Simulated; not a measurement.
# Si2S2Hf2, r2SCAN: a self-consistent calculation at fixed positions

Program: an electronic-structure code (development build), plane waves with its own PAW datasets. The cell is a slab in vacuum. It was generated, and needn't be a real material.

## Input

Lengths are in Å, energies in eV and positions fractional. Keys for the starting density, mixing and convergence are left out.

```yaml
crystal:
  lattice:
    - [3.670992, 0.0, 0.0]
    - [0.434719, -8.133783, 0.0]
    - [0.0, 0.0, 18.96921603]
  atoms:
    - { symbol: Si, position: [0.98175, 0.011631, 0.45216211] }
    - { symbol: Si, position: [0.491854, 0.025272, 0.55174562] }
    - { symbol: S, position: [0.992434, 0.643392, 0.55190557] }
    - { symbol: S, position: [0.485225, 0.384501, 0.45318317] }
    - { symbol: Hf, position: [0.980479, 0.285872, 0.54557283] }
    - { symbol: Hf, position: [0.468559, 0.741004, 0.44809443] }
kpoints:
  mp_grid: { grid: [5, 3, 1], shift: [0.5, 0.5, 0.0] }
magnetization:
  spin_polarized: false
scf:
  occupations: { method: gaussian, width: 0.0125 }
  lower_state_search: "off"
hamiltonian:
  pseudopotentials: { kind: paw }
  xc: r2scan
efield:
  axis: 3
  dipole_correction: true
basis:
  ecutwfc: 500
```

## Result

- Free energy: -34554.9898 eV per cell, -5759.1650 eV per atom (its zero depends on the PAW datasets)
- Energy extrapolated to zero smearing: -34554.9888 eV per cell
- Valence electrons: 72
- k-points at the start of the run: 8
- Spin: not polarised

Electrons near each atom are the smooth valence density's integral over a sphere (radii in Å: Si 1.40, S 1.32, Hf 1.40). The spheres may overlap, only waves up to 11 Å⁻¹ are summed, and the values aren't ionic charges.

| Atom | Electrons |
|---|---|
| Si 1 | 3.11 |
| Si 2 | 3.10 |
| S 3 | 5.17 |
| S 4 | 5.25 |
| Hf 5 | 23.74 |
| Hf 6 | 23.63 |

Long-wave Fourier components of the smooth valence density, as the integral over the cell of the density times exp(-iG·r), in electrons:

| h k l | d, Å | Re | Im |
|---|---|---|---|
| 0 0 1 | 18.969 | -67.5 | -0.69 |
| 0 0 2 | 9.485 | 55.2 | 1.17 |
| 0 1 0 | 8.134 | -7.40 | 0.44 |
| 0 1 1 | 7.476 | 18.8 | -1.01 |
| 0 1 -1 | 7.476 | -4.58 | 0.79 |
| 0 0 3 | 6.323 | -37.9 | -1.26 |
| 0 1 2 | 6.174 | -27.9 | 0.90 |
| 0 1 -2 | 6.174 | 15.5 | -2.48 |
| 0 1 3 | 4.992 | 33.7 | -0.29 |
| 0 1 -3 | 4.992 | -24.2 | 4.29 |
| 0 0 4 | 4.742 | 19.3 | 0.91 |
| 0 1 4 | 4.097 | -35.4 | -0.55 |
| 0 1 -4 | 4.097 | 29.8 | -5.83 |
| 0 2 0 | 4.067 | -34.9 | 5.67 |

This state isn't known to be the ground state.
